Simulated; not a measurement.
# Cd4Au4Eu4, a composed functional: a self-consistent calculation at fixed positions

Program: an electronic-structure code (development build), plane waves with its own PAW datasets. The cell matches entry 1510076 of the Crystallography Open Database, at 1.030 times its volume per atom.

## Input

Lengths are in Å, energies in eV and positions fractional. Keys for the starting density, mixing and convergence are left out.

```yaml
crystal:
  lattice:
    - [7.626337, 0.0, 0.0]
    - [0.0, 4.550253, 0.0]
    - [0.0, 0.0, 8.872484]
  atoms:
    - { symbol: Cd, position: [0.1453, 0.25, 0.062] }
    - { symbol: Cd, position: [0.3547, 0.75, 0.562] }
    - { symbol: Cd, position: [0.6453, 0.25, 0.438] }
    - { symbol: Cd, position: [0.8547, 0.75, 0.938] }
    - { symbol: Au, position: [0.26111, 0.25, 0.37497] }
    - { symbol: Au, position: [0.23889, 0.75, 0.87497] }
    - { symbol: Au, position: [0.76111, 0.25, 0.12503] }
    - { symbol: Au, position: [0.73889, 0.75, 0.62503] }
    - { symbol: Eu, position: [0.03654, 0.25, 0.68344] }
    - { symbol: Eu, position: [0.46346, 0.75, 0.18344] }
    - { symbol: Eu, position: [0.53654, 0.25, 0.81656] }
    - { symbol: Eu, position: [0.96346, 0.75, 0.31656] }
kpoints:
  mp_grid: { grid: [3, 4, 2], shift: [0.5, 0.0, 0.0] }
magnetization:
  spin_polarized: false
scf:
  occupations: { method: fermi_dirac }
  lower_state_search: "off"
hamiltonian:
  pseudopotentials: { kind: paw }
  xc: { exchange: { slater: 0.83, b88: 0.17 }, correlation: pbesol }
basis:
  ecutwfc: 420
```

## Result

- Free energy: -118076.4763 eV per cell, -9839.7064 eV per atom (its zero depends on the PAW datasets)
- Energy extrapolated to zero smearing: -118074.6613 eV per cell
- Valence electrons: 224
- k-points at the start of the run: 12
- Spin: not polarised

Electrons near each atom are the smooth valence density's integral over a sphere (radii in Å: Cd 1.40, Au 1.40, Eu 1.40). The spheres may overlap, only waves up to 11 Å⁻¹ are summed, and the values aren't ionic charges.

| Atom | Electrons |
|---|---|
| Cd 1 | 18.74 |
| Cd 2 | 18.74 |
| Cd 3 | 18.74 |
| Cd 4 | 18.74 |
| Au 5 | 17.80 |
| Au 6 | 17.80 |
| Au 7 | 17.80 |
| Au 8 | 17.80 |
| Eu 9 | 14.64 |
| Eu 10 | 14.64 |
| Eu 11 | 14.64 |
| Eu 12 | 14.64 |

Long-wave Fourier components of the smooth valence density, as its integral over the cell times exp(-iG·r), in electrons:

| h k l | d, Å | Re | Im |
|---|---|---|---|
| 1 0 1 | 5.784 | 21.1 | 0.00 |
| 1 0 -1 | 5.784 | 21.1 | 0.00 |
| 0 0 2 | 4.436 | 12.9 | 0.00 |
| 0 1 1 | 4.049 | -21.3 | 0.00 |
| 0 1 -1 | 4.049 | 21.3 | 0.00 |
| 1 0 2 | 3.835 | 13.7 | 0.00 |
| 1 0 -2 | 3.835 | -13.7 | 0.00 |
| 2 0 0 | 3.813 | -29.6 | 0.00 |
| 1 1 1 | 3.576 | -1.92 | 0.00 |
| 1 1 -1 | 3.576 | -1.92 | 0.00 |
| 1 -1 1 | 3.576 | 1.92 | 0.00 |
| 1 -1 -1 | 3.576 | 1.92 | 0.00 |
| 2 0 1 | 3.503 | 1.06 | 0.00 |
| 2 0 -1 | 3.503 | -1.06 | 0.00 |

This state isn't known to be the ground state.
